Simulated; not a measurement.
# Cs3Se2O8B, a composed functional: a self-consistent calculation at fixed positions

Program: an electronic-structure code (development build), plane waves with its own PAW datasets. The cell is a known structure type with other elements put in, at an estimated volume. It was generated, and needn't be a real material.

## Input

Lengths are in Å, energies in eV and positions fractional. Keys for the starting density, mixing and convergence are left out.

```yaml
crystal:
  lattice:
    - [5.521476, 3.237425, 0.0]
    - [5.521476, -3.237425, 0.0]
    - [3.265397, 0.0, -7.913827]
  atoms:
    - { symbol: Cs, position: [0.0, 0.0, 0.0] }
    - { symbol: Cs, position: [0.19761, 0.19761, 0.39276] }
    - { symbol: Cs, position: [0.80239, 0.80239, 0.60724] }
    - { symbol: Se, position: [0.42702, 0.42702, 0.76505] }
    - { symbol: Se, position: [0.57298, 0.57298, 0.23495] }
    - { symbol: O, position: [0.6974, 0.2754, 0.3094] }
    - { symbol: O, position: [0.7246, 0.3026, 0.6906] }
    - { symbol: O, position: [0.3026, 0.7246, 0.6906] }
    - { symbol: O, position: [0.2754, 0.6974, 0.3094] }
    - { symbol: O, position: [0.3906, 0.3906, 0.9793] }
    - { symbol: O, position: [0.6094, 0.6094, 0.0207] }
    - { symbol: O, position: [0.2881, 0.2881, 0.738] }
    - { symbol: O, position: [0.7119, 0.7119, 0.262] }
    - { symbol: B, position: [0.5, 0.5, 0.0] }
kpoints:
  mp_grid: { grid: [4, 4, 3], shift: [0.5, 0.5, 0.5] }
magnetization:
  spin_polarized: false
scf:
  occupations: { method: fermi_dirac }
  lower_state_search: "off"
hamiltonian:
  pseudopotentials: { kind: paw }
  xc:
    exchange: { pbe: { weight: 1.0, kappa: 0.879, mu: 0.2159 } }
    correlation: pbe
basis:
  ecutwfc: 420
```

## Result

- Free energy: -32631.0802 eV per cell, -2330.7914 eV per atom (its zero depends on the PAW datasets)
- Energy extrapolated to zero smearing: -32630.9858 eV per cell
- Valence electrons: 110
- k-points at the start of the run: 16
- Spin: not polarised

Electrons near each atom are the smooth valence density's integral over a sphere (radii in Å: Cs 1.40, Se 1.40, O 0.95, B 1.15). The spheres may overlap, only waves up to 11 Å⁻¹ are summed, and the values aren't ionic charges.

| Atom | Electrons |
|---|---|
| Cs 1 | 6.69 |
| Cs 2 | 6.69 |
| Cs 3 | 6.69 |
| Se 4 | 18.17 |
| Se 5 | 18.17 |
| O 6 | 5.75 |
| O 7 | 5.75 |
| O 8 | 5.75 |
| O 9 | 5.75 |
| O 10 | 6.01 |
| O 11 | 6.01 |
| O 12 | 5.77 |
| O 13 | 5.77 |
| B 14 | 5.18 |

Long-wave Fourier components of the smooth valence density, as its integral over the cell times exp(-iG·r), in electrons:

| h k l | d, Å | Re | Im |
|---|---|---|---|
| 0 0 1 | 7.914 | 3.05 | 0.00 |
| 0 1 0 | 5.468 | -33.1 | 0.00 |
| 1 0 0 | 5.468 | -33.1 | 0.00 |
| 1 1 1 | 5.310 | -16.8 | 0.00 |
| 1 1 0 | 5.104 | 29.0 | 0.00 |
| 0 1 1 | 5.002 | 8.42 | 0.00 |
| 1 0 1 | 5.002 | 8.42 | 0.00 |
| 0 1 -1 | 4.122 | -23.1 | 0.00 |
| 1 0 -1 | 4.122 | -23.1 | 0.00 |
| 0 0 2 | 3.957 | -31.4 | 0.00 |
| 1 1 2 | 3.938 | -16.0 | 0.00 |
| 1 1 -1 | 3.695 | 32.3 | 0.00 |
| 0 1 2 | 3.571 | 31.9 | 0.00 |
| 1 0 2 | 3.571 | 31.9 | 0.00 |

This state isn't known to be the ground state.
